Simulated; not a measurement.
# TiGaCo2, a composed functional: a self-consistent calculation at fixed positions

Program: an electronic-structure code (development build), plane waves with its own PAW datasets. The cell is strained, with displaced atoms. It was generated, and needn't be a real material.

## Input

Lengths are in Å, energies in eV and positions fractional. Keys for the starting density, mixing and convergence are left out.

```yaml
crystal:
  lattice:
    - [-0.013892, 2.932015, 2.941811]
    - [2.939942, -0.004773, 2.932691]
    - [2.940457, 2.923411, -0.005288]
  atoms:
    - { symbol: Ti, position: [0.552924, 0.437463, 0.528225] }
    - { symbol: Ga, position: [0.973179, 0.999357, 0.001599] }
    - { symbol: Co, position: [0.187577, 0.228061, 0.285971] }
    - { symbol: Co, position: [0.809106, 0.718144, 0.738401] }
kpoints:
  mp_grid: { grid: [3, 3, 3], shift: [0, 0, 0] }
magnetization:
  spin_polarized: false
scf:
  occupations: { method: fermi_dirac }
hamiltonian:
  pseudopotentials: { kind: paw }
  xc:
    exchange: pbe
    correlation: pbe
    exx: { coeff: 0.394, omega: 0.299 }
basis:
  ecutwfc: 420
```

## Result

The hybrid ran on the mesh above. Its free energy and density were then corrected to a 5×5×5 mesh, by adding the change that a PBE run showed between the two meshes.

- Free energy: -16528.3487 eV per cell, -4132.0872 eV per atom (its zero depends on the PAW datasets)
- Valence electrons: 59
- k-points at the start of the run: 14
- Spin: not polarised

Electrons near each atom are the smooth valence density's integral over a sphere (radii in Å: Ti 1.40, Ga 1.40, Co 1.39). The spheres may overlap, only waves up to 11 Å⁻¹ are summed, and the values aren't ionic charges.

| Atom | Electrons |
|---|---|
| Ti 1 | 11.22 |
| Ga 2 | 12.49 |
| Co 3 | 17.17 |
| Co 4 | 17.02 |

Long-wave Fourier components of the smooth valence density, as the integral over the cell of the density times exp(-iG·r), in electrons:

| h k l | d, Å | Re | Im |
|---|---|---|---|
| 1 0 0 | 3.406 | 12.2 | 4.36 |
| 0 0 1 | 3.393 | -2.10 | 1.62 |
| 0 1 0 | 3.392 | 1.58 | -3.17 |
| 1 1 1 | 3.385 | -3.67 | 1.96 |
| 0 1 1 | 2.947 | -8.62 | -0.79 |
| 1 1 0 | 2.940 | -7.26 | -2.27 |
| 1 0 1 | 2.930 | -9.35 | -0.46 |
| 1 0 -1 | 2.087 | 28.9 | 2.01 |
| 1 -1 0 | 2.083 | 28.6 | -4.92 |
| 2 1 1 | 2.077 | 27.6 | 2.07 |
| 1 2 1 | 2.076 | 30.6 | 7.76 |
| 0 1 -1 | 2.074 | 30.4 | 7.57 |
| 1 1 2 | 2.073 | 31.5 | 0.16 |
| 1 -1 -1 | 1.781 | -6.20 | 3.92 |

This state isn't known to be the ground state. Spin polarisation was switched off, and a magnetic state may lie much lower.
